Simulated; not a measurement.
# O12Cr4Ge4, PBE +U: a self-consistent calculation at fixed positions

Program: an electronic-structure code (development build), plane waves with its own PAW datasets. The cell is a known structure type with other elements put in, at an estimated volume. It was generated, and needn't be a real material.

## Input

Lengths are in Å, energies in eV and positions fractional. Keys for the starting density, mixing and convergence are left out.

```yaml
crystal:
  lattice:
    - [4.66574407, 0.0, 0.0]
    - [0.0, 7.79886614, 0.0]
    - [0.0, 0.0, 5.75760869]
  atoms:
    - { symbol: O, position: [0.2672, 0.0753, 0.25] }
    - { symbol: O, position: [0.2672, 0.0753, 0.75] }
    - { symbol: O, position: [0.7328, 0.9247, 0.25] }
    - { symbol: O, position: [0.7328, 0.9247, 0.75] }
    - { symbol: O, position: [0.2672, 0.4247, 0.25] }
    - { symbol: O, position: [0.2672, 0.4247, 0.75] }
    - { symbol: O, position: [0.7328, 0.5753, 0.25] }
    - { symbol: O, position: [0.7328, 0.5753, 0.75] }
    - { symbol: Cr, position: [0.5, 0.0, 0.0] }
    - { symbol: Cr, position: [0.5, 0.0, 0.5] }
    - { symbol: Cr, position: [0.5, 0.5, 0.0] }
    - { symbol: Cr, position: [0.5, 0.5, 0.5] }
    - { symbol: Ge, position: [0.0515, 0.25, 0.25] }
    - { symbol: Ge, position: [0.0515, 0.25, 0.75] }
    - { symbol: Ge, position: [0.9485, 0.75, 0.25] }
    - { symbol: Ge, position: [0.9485, 0.75, 0.75] }
    - { symbol: O, position: [0.8425, 0.25, 0.0] }
    - { symbol: O, position: [0.8425, 0.25, 0.5] }
    - { symbol: O, position: [0.1575, 0.75, 0.0] }
    - { symbol: O, position: [0.1575, 0.75, 0.5] }
kpoints:
  mp_grid: { grid: [4, 3, 3], shift: [0.5, 0.5, 0.0] }
magnetization:
  spin_polarized: true
scf:
  occupations: { method: fermi_dirac }
hamiltonian:
  pseudopotentials: { kind: paw }
  xc: pbe
  hubbard:
    projectors: all-electron-ortho-atomic
    sites:
      - { species: Cr, l: d, u_eff: 5.49 }
      - { species: O, l: p, u_eff: 4.19 }
total_charge: 1
basis:
  ecutwfc: 420
```

## Result

- Free energy: -37481.6472 eV per cell, -1874.0824 eV per atom (its zero depends on the PAW datasets)
- Energy extrapolated to zero smearing: -37481.5435 eV per cell
- Valence electrons: 183
- k-points at the start of the run: 18 (the crystal's symmetry wasn't imposed)
- Spin: collinear
- Total spin moment of the cell: about 0.0 μB

Electrons near each atom are the smooth valence density's integral over a sphere (radii in Å: O 0.95, Cr 1.40, Ge 1.40). The spheres may overlap, only waves up to 11 Å⁻¹ are summed, and the values aren't ionic charges. The spin moments are the program's own, from other spheres that don't overlap.

| Atom | Electrons | Spin moment, μB |
|---|---|---|
| O 1 | 5.99 | 0.00 |
| O 2 | 5.99 | 0.00 |
| O 3 | 5.99 | 0.00 |
| O 4 | 5.99 | 0.00 |
| O 5 | 5.99 | 0.00 |
| O 6 | 5.99 | 0.00 |
| O 7 | 5.99 | 0.00 |
| O 8 | 5.99 | 0.00 |
| Cr 9 | 14.14 | 2.82 |
| Cr 10 | 14.14 | -2.82 |
| Cr 11 | 14.14 | -2.82 |
| Cr 12 | 14.14 | 2.82 |
| Ge 13 | 15.44 | 0.00 |
| Ge 14 | 15.44 | 0.00 |
| Ge 15 | 15.44 | 0.00 |
| Ge 16 | 15.44 | 0.00 |
| O 17 | 5.91 | 0.00 |
| O 18 | 5.91 | 0.00 |
| O 19 | 5.91 | 0.00 |
| O 20 | 5.91 | 0.00 |

Long-wave Fourier components of the smooth valence density, as its integral over the cell times exp(-iG·r), in electrons:

| h k l | d, Å | Re | Im |
|---|---|---|---|
| 1 0 0 | 4.666 | 4.62 | 0.00 |
| 1 1 0 | 4.004 | -15.4 | 0.00 |
| 1 -1 0 | 4.004 | 15.4 | 0.00 |
| 0 2 0 | 3.899 | 3.98 | 0.00 |
| 1 2 0 | 2.992 | -85.0 | 0.00 |
| 1 -2 0 | 2.992 | -85.0 | 0.00 |
| 0 0 2 | 2.879 | -18.6 | 0.00 |
| 1 0 2 | 2.450 | -52.4 | 0.00 |
| 1 0 -2 | 2.450 | -52.4 | 0.00 |
| 1 1 2 | 2.337 | 36.8 | 0.00 |
| 1 1 -2 | 2.337 | 36.8 | 0.00 |
| 1 -1 2 | 2.337 | -36.8 | 0.00 |
| 1 -1 -2 | 2.337 | -36.8 | 0.00 |
| 2 0 0 | 2.333 | 22.3 | 0.00 |

This state isn't known to be the ground state.
